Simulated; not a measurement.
# Os4As8, r2SCAN: a self-consistent calculation at fixed positions

Program: an electronic-structure code (development build), plane waves with its own PAW datasets. The cell is disordered. It was generated, and needn't be a real material.

## Input

Lengths are in Å, energies in eV and positions fractional. Keys for the starting density, mixing and convergence are left out.

```yaml
crystal:
  lattice:
    - [5.240867, -1.218531, 1.085879]
    - [0.22727, 6.276551, -0.106735]
    - [-1.484044, -0.315721, 5.89577]
  atoms:
    - { symbol: Os, position: [0.448783, 0.886169, 0.065737] }
    - { symbol: Os, position: [0.745087, 0.780653, 0.58968] }
    - { symbol: Os, position: [0.252869, 0.203927, 0.313877] }
    - { symbol: Os, position: [0.163709, 0.625481, 0.413948] }
    - { symbol: As, position: [0.908185, 0.864173, 0.191259] }
    - { symbol: As, position: [0.543543, 0.385132, 0.695076] }
    - { symbol: As, position: [0.583147, 0.537919, 0.215598] }
    - { symbol: As, position: [0.708189, 0.139881, 0.400279] }
    - { symbol: As, position: [0.038224, 0.639894, 0.87727] }
    - { symbol: As, position: [0.045108, 0.274846, 0.690132] }
    - { symbol: As, position: [0.368924, 0.986779, 0.657849] }
    - { symbol: As, position: [0.860153, 0.299858, 0.056222] }
kpoints:
  mp_grid: { grid: [4, 3, 3], shift: [0.5, 0.5, 0.0] }
magnetization:
  spin_polarized: false
scf:
  occupations: { method: fermi_dirac }
  lower_state_search: "off"
hamiltonian:
  pseudopotentials: { kind: paw }
  xc: r2scan
basis:
  ecutwfc: 500
```

## Result

- Free energy: -84495.8497 eV per cell, -7041.3208 eV per atom (its zero depends on the PAW datasets)
- Energy extrapolated to zero smearing: -84495.7140 eV per cell
- Valence electrons: 184
- k-points at the start of the run: 18
- Spin: not polarised

Electrons near each atom are the smooth valence density's integral over a sphere (radii in Å: Os 1.40, As 1.40). The spheres may overlap, only waves up to 11 Å⁻¹ are summed, and the values aren't ionic charges.

| Atom | Electrons |
|---|---|
| Os 1 | 14.71 |
| Os 2 | 14.76 |
| Os 3 | 14.87 |
| Os 4 | 14.64 |
| As 5 | 14.44 |
| As 6 | 14.13 |
| As 7 | 14.28 |
| As 8 | 14.53 |
| As 9 | 14.27 |
| As 10 | 14.29 |
| As 11 | 14.28 |
| As 12 | 14.25 |

Long-wave Fourier components of the smooth valence density, as the integral over the cell of the density times exp(-iG·r), in electrons:

| h k l | d, Å | Re | Im |
|---|---|---|---|
| 0 1 0 | 6.144 | 0.17 | -1.22 |
| 0 0 1 | 6.064 | -14.0 | -10.4 |
| 1 0 0 | 5.383 | 1.88 | 7.68 |
| 0 1 -1 | 4.510 | -9.17 | 14.4 |
| 1 -1 0 | 4.504 | -9.20 | -4.24 |
| 0 1 1 | 4.145 | -1.66 | 2.29 |
| 1 0 -1 | 4.119 | 1.04 | 3.17 |
| 1 0 1 | 3.938 | 15.6 | 7.86 |
| 1 1 0 | 3.709 | -8.36 | -0.98 |
| 1 -1 1 | 3.658 | -6.47 | -13.9 |
| 1 -1 -1 | 3.575 | -19.0 | 9.11 |
| 1 1 -1 | 3.286 | -1.24 | -2.17 |
| 0 2 0 | 3.072 | -18.1 | 4.49 |
| 1 1 1 | 3.054 | 13.6 | -28.5 |

This state isn't known to be the ground state.
